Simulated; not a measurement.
# MnLiRb2Br6, PBE +U: a self-consistent calculation at fixed positions

Program: an electronic-structure code (development build), plane waves with its own PAW datasets. The cell is a known structure type with other elements put in, at an estimated volume. It was generated, and needn't be a real material.

## Input

Lengths are in Å, energies in eV and positions fractional. Keys for the starting density, mixing and convergence are left out.

```yaml
crystal:
  lattice:
    - [0.0, 5.04502747, 5.04502747]
    - [5.04502747, 0.0, 5.04502747]
    - [5.04502747, 5.04502747, 0.0]
  atoms:
    - { symbol: Mn, position: [0.0, 0.0, 0.0], spin: 4.5 }
    - { symbol: Li, position: [0.5, 0.5, 0.5] }
    - { symbol: Rb, position: [0.25, 0.25, 0.25] }
    - { symbol: Rb, position: [0.75, 0.75, 0.75] }
    - { symbol: Br, position: [0.759661619, 0.240338381, 0.240338381] }
    - { symbol: Br, position: [0.240338381, 0.759661619, 0.759661619] }
    - { symbol: Br, position: [0.240338381, 0.759661619, 0.240338381] }
    - { symbol: Br, position: [0.759661619, 0.240338381, 0.759661619] }
    - { symbol: Br, position: [0.240338381, 0.240338381, 0.759661619] }
    - { symbol: Br, position: [0.759661619, 0.759661619, 0.240338381] }
kpoints:
  mp_grid: { grid: [3, 3, 3], shift: [0.0, 0.0, 0.0] }
magnetization:
  spin_polarized: true
scf:
  occupations: { method: fermi_dirac }
hamiltonian:
  pseudopotentials: { kind: paw }
  xc: pbe
  hubbard:
    sites: [{ species: Mn, l: d, u_eff: 2.53 }]
    projectors: all-electron-ortho-atomic
basis:
  ecutwfc: 420
```

## Result

- Free energy: -27348.2633 eV per cell, -2734.8263 eV per atom (its zero depends on the PAW datasets)
- Energy extrapolated to zero smearing: -27348.2270 eV per cell
- Valence electrons: 78
- k-points at the start of the run: 4
- Spin: collinear
- Total spin moment of the cell: about 4.0 μB

Electrons near each atom are the smooth valence density's integral over a sphere (radii in Å: Mn 1.40, Li 1.40, Rb 1.40, Br 1.40). The spheres may overlap, only waves up to 11 Å⁻¹ are summed, and the values aren't ionic charges. The spin moments are the program's own, from other spheres that don't overlap.

| Atom | Electrons | Spin moment, μB |
|---|---|---|
| Mn 1 | 14.49 | 3.79 |
| Li 2 | 2.72 | 0.01 |
| Rb 3 | 7.46 | 0.00 |
| Rb 4 | 7.46 | 0.00 |
| Br 5 | 6.17 | -0.02 |
| Br 6 | 6.17 | -0.02 |
| Br 7 | 6.17 | -0.02 |
| Br 8 | 6.17 | -0.02 |
| Br 9 | 6.17 | -0.02 |
| Br 10 | 6.17 | -0.02 |

Eigenvalues of the Hubbard occupation matrices (spin up; spin down):

- Mn 1 3d: 0.85 0.85 1.00 1.00 1.00; 0.07 0.07 0.07 0.23 0.23

Long-wave Fourier components of the smooth valence density, as its integral over the cell times exp(-iG·r), in electrons:

| h k l | d, Å | Re | Im |
|---|---|---|---|
| 0 0 1 | 5.825 | 12.8 | 0.00 |
| 0 1 0 | 5.825 | 12.8 | 0.00 |
| 1 0 0 | 5.825 | 12.8 | 0.00 |
| 1 1 1 | 5.825 | 12.8 | 0.00 |
| 0 1 1 | 5.045 | 12.4 | 0.00 |
| 1 0 1 | 5.045 | 12.4 | 0.00 |
| 1 1 0 | 5.045 | 12.4 | 0.00 |
| 0 1 -1 | 3.567 | 15.8 | 0.00 |
| 1 0 -1 | 3.567 | 15.8 | 0.00 |
| 1 1 2 | 3.567 | 15.8 | 0.00 |
| 1 2 1 | 3.567 | 15.8 | 0.00 |
| 1 -1 0 | 3.567 | 15.8 | 0.00 |
| 2 1 1 | 3.567 | 15.8 | 0.00 |
| 0 1 2 | 3.042 | 8.19 | 0.00 |

This state isn't known to be the ground state.
